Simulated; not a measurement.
# Ag3Ga3Rh3, r2SCAN: a self-consistent calculation at fixed positions

Program: an electronic-structure code (development build), plane waves with its own PAW datasets. The cell is a known structure type with other elements put in, then strained and with its atoms displaced. It was generated, and needn't be a real material.

## Input

Lengths are in Å, energies in eV and positions fractional. Keys for the starting density, mixing and convergence are left out.

```yaml
crystal:
  lattice:
    - [3.480577, 5.992665, -0.09138]
    - [-3.601587, 6.06253, -0.173513]
    - [0.03997, -0.074426, 3.436513]
  atoms:
    - { symbol: Ag, position: [0.397573, 0.601833, 0.952251] }
    - { symbol: Ag, position: [0.576082, 0.008166, 0.982794] }
    - { symbol: Ag, position: [0.00639, 0.410216, 0.002686] }
    - { symbol: Ga, position: [0.747289, 0.250815, 0.506683] }
    - { symbol: Ga, position: [0.286921, 0.993025, 0.446596] }
    - { symbol: Ga, position: [0.969425, 0.732452, 0.517837] }
    - { symbol: Rh, position: [0.314897, 0.352767, 0.500631] }
    - { symbol: Rh, position: [0.684161, 0.670593, 0.480784] }
    - { symbol: Rh, position: [0.994219, 0.011836, 0.010708] }
kpoints:
  mp_grid: { grid: [3, 3, 5], shift: [0.0, 0.0, 0.0] }
magnetization:
  spin_polarized: false
scf:
  occupations: { method: fermi_dirac, width: 0.0478 }
  lower_state_search: "off"
hamiltonian:
  pseudopotentials: { kind: paw }
  xc: r2scan
basis:
  ecutwfc: 500
```

## Result

- Free energy: -53428.5244 eV per cell, -5936.5027 eV per atom (its zero depends on the PAW datasets)
- Energy extrapolated to zero smearing: -53428.5046 eV per cell
- Valence electrons: 147
- k-points at the start of the run: 23
- Spin: not polarised

Electrons near each atom are the smooth valence density's integral over a sphere (radii in Å: Ag 1.40, Ga 1.40, Rh 1.40). The spheres may overlap, only waves up to 11 Å⁻¹ are summed, and the values aren't ionic charges.

| Atom | Electrons |
|---|---|
| Ag 1 | 18.12 |
| Ag 2 | 18.19 |
| Ag 3 | 18.26 |
| Ga 4 | 12.13 |
| Ga 5 | 12.12 |
| Ga 6 | 12.33 |
| Rh 7 | 16.37 |
| Rh 8 | 16.44 |
| Rh 9 | 16.45 |

Long-wave Fourier components of the smooth valence density, as its integral over the cell times exp(-iG·r), in electrons:

| h k l | d, Å | Re | Im |
|---|---|---|---|
| 0 1 0 | 6.155 | -2.02 | 0.70 |
| 1 0 0 | 6.053 | -0.14 | 0.00 |
| 1 1 0 | 6.022 | -8.04 | 0.57 |
| 1 -1 0 | 3.540 | 3.94 | 11.0 |
| 1 2 0 | 3.522 | 9.20 | 0.01 |
| 2 1 0 | 3.464 | 5.79 | -5.89 |
| 0 0 1 | 3.433 | 0.34 | 1.43 |
| 0 2 0 | 3.078 | 14.9 | -3.46 |
| 0 1 -1 | 3.053 | 8.78 | 2.65 |
| 1 1 -1 | 3.040 | 14.1 | -5.02 |
| 2 0 0 | 3.026 | 10.8 | 8.74 |
| 2 2 0 | 3.011 | 21.1 | -1.22 |
| 1 0 -1 | 2.990 | 4.94 | -0.95 |
| 1 0 1 | 2.983 | 3.66 | -6.89 |

This state isn't known to be the ground state.
